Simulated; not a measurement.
# Ag2Sr2P2, PBE: a self-consistent calculation at fixed positions

Program: an electronic-structure code (development build), plane waves with its own PAW datasets. The cell is a crystal's, with a point defect. It was generated, and needn't be a real material.

## Input

Lengths are in Å, energies in eV and positions fractional. Keys for the starting density, mixing and convergence are left out.

```yaml
crystal:
  lattice:
    - [2.264191, 3.904219, 0.009591]
    - [-2.298802, 3.924202, 0.044645]
    - [-0.066506, 0.059408, 8.662855]
  atoms:
    - { symbol: Ag, position: [0.001635, 0.006801, 0.993297] }
    - { symbol: Sr, position: [0.998072, 0.993633, 0.508022] }
    - { symbol: P, position: [0.333427, 0.348615, 0.741095] }
    - { symbol: P, position: [0.641478, 0.681841, 0.25166] }
    - { symbol: Sr, position: [0.339345, 0.321416, 0.255088] }
    - { symbol: Ag, position: [0.679821, 0.665789, 0.755394] }
kpoints:
  mp_grid: { grid: [5, 5, 2], shift: [0.0, 0.5, 0.0] }
magnetization:
  spin_polarized: false
scf:
  occupations: { method: fermi_dirac }
  lower_state_search: "off"
hamiltonian:
  pseudopotentials: { kind: paw }
  xc: pbe
basis:
  ecutwfc: 420
```

## Result

- Free energy: -23781.6141 eV per cell, -3963.6023 eV per atom (its zero depends on the PAW datasets)
- Energy extrapolated to zero smearing: -23781.5989 eV per cell
- Valence electrons: 68
- k-points at the start of the run: 26
- Spin: not polarised

Electrons near each atom are the smooth valence density's integral over a sphere (radii in Å: Ag 1.40, Sr 1.40, P 1.39). The spheres may overlap, only waves up to 11 Å⁻¹ are summed, and the values aren't ionic charges.

| Atom | Electrons |
|---|---|
| Ag 1 | 17.78 |
| Sr 2 | 8.02 |
| P 3 | 4.29 |
| P 4 | 4.58 |
| Sr 5 | 8.34 |
| Ag 6 | 18.04 |

Long-wave Fourier components of the smooth valence density, as the integral over the cell of the density times exp(-iG·r), in electrons:

| h k l | d, Å | Re | Im |
|---|---|---|---|
| 0 0 1 | 8.662 | 9.20 | 10.3 |
| 0 0 2 | 4.331 | -6.62 | 1.74 |
| 0 1 0 | 3.957 | 7.86 | 7.36 |
| 1 0 0 | 3.927 | 7.99 | 8.05 |
| 1 1 0 | 3.914 | 6.73 | -7.64 |
| 0 1 1 | 3.627 | -4.29 | -4.42 |
| 1 1 1 | 3.585 | 20.3 | -5.72 |
| 1 0 -1 | 3.585 | 21.9 | 2.26 |
| 0 1 -1 | 3.572 | 21.3 | 4.03 |
| 1 0 1 | 3.568 | -4.70 | -1.34 |
| 1 1 -1 | 3.548 | -3.28 | 2.37 |
| 0 1 2 | 2.951 | 26.2 | -7.08 |
| 1 1 2 | 2.924 | 28.4 | 6.02 |
| 1 0 -2 | 2.918 | 27.0 | -7.48 |

This state isn't known to be the ground state.
